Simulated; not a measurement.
# PbTl, HSE06 with spin-orbit coupling: a self-consistent calculation at fixed positions

Program: an electronic-structure code (development build), plane waves with its own PAW datasets. The cell is a crystal's, with a point defect. It was generated, and needn't be a real material.

## Input

Lengths are in Å, energies in eV and positions fractional. Keys for the starting density, mixing and convergence are left out.

```yaml
crystal:
  lattice:
    - [4.059714, -0.009255, 0.035938]
    - [-0.009255, 3.934902, -0.060852]
    - [0.035938, -0.060852, 4.024806]
  atoms:
    - { symbol: Pb, position: [0.118021, 0.055796, 0.044441] }
    - { symbol: Tl, position: [0.479434, 0.553769, 0.480861] }
kpoints:
  mp_grid: { grid: [3, 3, 3], shift: [0, 0, 0] }
magnetization:
  noncollinear: true
  spin_orbit: true
scf:
  occupations: { method: fermi_dirac }
hamiltonian:
  pseudopotentials: { kind: paw_fr }
  xc: hse06
basis:
  ecutwfc: 420
```

## Result

The hybrid ran on the mesh above. Its free energy and density were then corrected to a 5×5×5 mesh, by adding the change that a PBE run showed between the two meshes.

- Free energy: -23377.3543 eV per cell, -11688.6772 eV per atom (its zero depends on the PAW datasets)
- Valence electrons: 27
- k-points at the start of the run: 14
- Spin: spinor wavefunctions, with every site's spin moment under 0.01 μB

Electrons near each atom are the smooth valence density's integral over a sphere (radii in Å: Pb 1.40, Tl 1.40). The spheres may overlap, only waves up to 11 Å⁻¹ are summed, and the values aren't ionic charges.

| Atom | Electrons |
|---|---|
| Pb 1 | 11.98 |
| Tl 2 | 11.28 |

Long-wave Fourier components of the smooth valence density, as its integral over the cell times exp(-iG·r), in electrons:

| h k l | d, Å | Re | Im |
|---|---|---|---|
| 1 0 0 | 4.059 | -1.79 | -7.64 |
| 0 0 1 | 4.023 | 0.36 | -3.69 |
| 0 1 0 | 3.933 | 0.58 | -0.33 |
| 1 0 1 | 2.883 | 10.1 | -4.46 |
| 0 1 -1 | 2.856 | 12.9 | -3.39 |
| 1 0 -1 | 2.833 | 12.8 | -3.08 |
| 1 -1 0 | 2.831 | 12.3 | 0.24 |
| 1 1 0 | 2.819 | 9.51 | -7.52 |
| 0 1 1 | 2.771 | 11.6 | -5.37 |
| 1 -1 1 | 2.353 | 0.15 | -6.22 |
| 1 1 -1 | 2.319 | -0.93 | -2.35 |
| 1 1 1 | 2.298 | -3.76 | -4.81 |
| 1 -1 -1 | 2.279 | 0.75 | -2.21 |
| 2 0 0 | 2.030 | 4.16 | -3.37 |

This state isn't known to be the ground state.
